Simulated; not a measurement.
# Nd4Ni3O8, PBE +U: a self-consistent calculation at fixed positions

Program: an electronic-structure code (development build), plane waves with its own PAW datasets. The cell matches entry 4339334 of the Crystallography Open Database, at 0.975 times its volume per atom.

## Input

Lengths are in Å, energies in eV and positions fractional. Keys for the starting density, mixing and convergence are left out.

```yaml
crystal:
  lattice:
    - [-1.9409686, 1.9409686, 12.54175846]
    - [1.9409686, -1.9409686, 12.54175846]
    - [1.9409686, 1.9409686, -12.54175846]
  atoms:
    - { symbol: Nd, position: [0.43428, 0.43428, 0.0], spin: 3.0 }
    - { symbol: Nd, position: [0.56572, 0.56572, 0.0], spin: 3.0 }
    - { symbol: Nd, position: [0.29818, 0.29818, 0.0], spin: 3.0 }
    - { symbol: Nd, position: [0.70182, 0.70182, 0.0], spin: 3.0 }
    - { symbol: Ni, position: [0.0, 0.0, 0.0], spin: -2.0 }
    - { symbol: Ni, position: [0.12437, 0.12437, 0.0], spin: -2.0 }
    - { symbol: Ni, position: [0.87563, 0.87563, 0.0], spin: -2.0 }
    - { symbol: O, position: [0.5, 0.0, 0.5] }
    - { symbol: O, position: [0.0, 0.5, 0.5] }
    - { symbol: O, position: [0.62617, 0.12617, 0.5] }
    - { symbol: O, position: [0.12617, 0.62617, 0.5] }
    - { symbol: O, position: [0.37383, 0.87383, 0.5] }
    - { symbol: O, position: [0.87383, 0.37383, 0.5] }
    - { symbol: O, position: [0.75, 0.25, 0.5] }
    - { symbol: O, position: [0.25, 0.75, 0.5] }
  symmetry: { detect: false, time_reversal: true }
kpoints:
  mp_grid: { grid: [5, 5, 7], shift: [0.0, 0.0, 0.5] }
magnetization:
  spin_polarized: true
scf:
  occupations: { method: gaussian, width: 0.1869 }
  lower_state_search: "off"
hamiltonian:
  pseudopotentials: { kind: paw }
  xc: pbe
  hubbard:
    projectors: all-electron-ortho-atomic
    sites:
      - { species: Nd, l: f, u_eff: 5.58 }
      - { species: Ni, l: d, u_eff: 5.33 }
basis:
  ecutwfc: 420
```

## Result

- Free energy: -51389.9933 eV per cell, -3425.9996 eV per atom (its zero depends on the PAW datasets)
- Energy extrapolated to zero smearing: -51389.9868 eV per cell
- Valence electrons: 158
- k-points at the start of the run: 88
- Spin: collinear
- Total spin moment of the cell: about 10.0 μB

Electrons near each atom are the smooth valence density's integral over a sphere (radii in Å: Nd 1.40, Ni 1.38, O 0.95). The spheres may overlap, only waves up to 11 Å⁻¹ are summed, and the values aren't ionic charges. The spin moments are the program's own, from other spheres that don't overlap.

| Atom | Electrons | Spin moment, μB |
|---|---|---|
| Nd 1 | 11.56 | 2.92 |
| Nd 2 | 11.56 | 2.92 |
| Nd 3 | 11.60 | 2.86 |
| Nd 4 | 11.60 | 2.86 |
| Ni 5 | 18.26 | -0.75 |
| Ni 6 | 18.24 | -0.70 |
| Ni 7 | 18.24 | -0.70 |
| O 8 | 5.73 | 0.00 |
| O 9 | 5.73 | 0.00 |
| O 10 | 5.72 | 0.01 |
| O 11 | 5.72 | 0.01 |
| O 12 | 5.72 | 0.01 |
| O 13 | 5.72 | 0.01 |
| O 14 | 5.78 | -0.02 |
| O 15 | 5.78 | -0.02 |

Long-wave Fourier components of the smooth valence density, as its integral over the cell times exp(-iG·r), in electrons:

| h k l | d, Å | Re | Im |
|---|---|---|---|
| 1 1 -1 | 12.542 | 13.7 | 0.00 |
| 2 2 -2 | 6.271 | -10.4 | 0.00 |
| 3 3 -3 | 4.181 | 5.49 | 0.00 |
| 0 1 -1 | 3.836 | 15.8 | 0.00 |
| 0 1 0 | 3.836 | 15.8 | 0.00 |
| 1 0 0 | 3.836 | 15.8 | 0.00 |
| 1 0 -1 | 3.836 | 15.8 | 0.00 |
| 1 2 -1 | 3.521 | 1.53 | 0.00 |
| 1 2 -2 | 3.521 | 1.53 | 0.00 |
| 2 1 -1 | 3.521 | 1.53 | 0.00 |
| 2 1 -2 | 3.521 | 1.53 | 0.00 |
| 4 4 -4 | 3.135 | 54.6 | 0.00 |
| 2 3 -2 | 3.070 | -13.2 | 0.00 |
| 2 3 -3 | 3.070 | -13.2 | 0.00 |

This state isn't known to be the ground state. An open f shell has many self-consistent states, and a run often ends in a higher one.
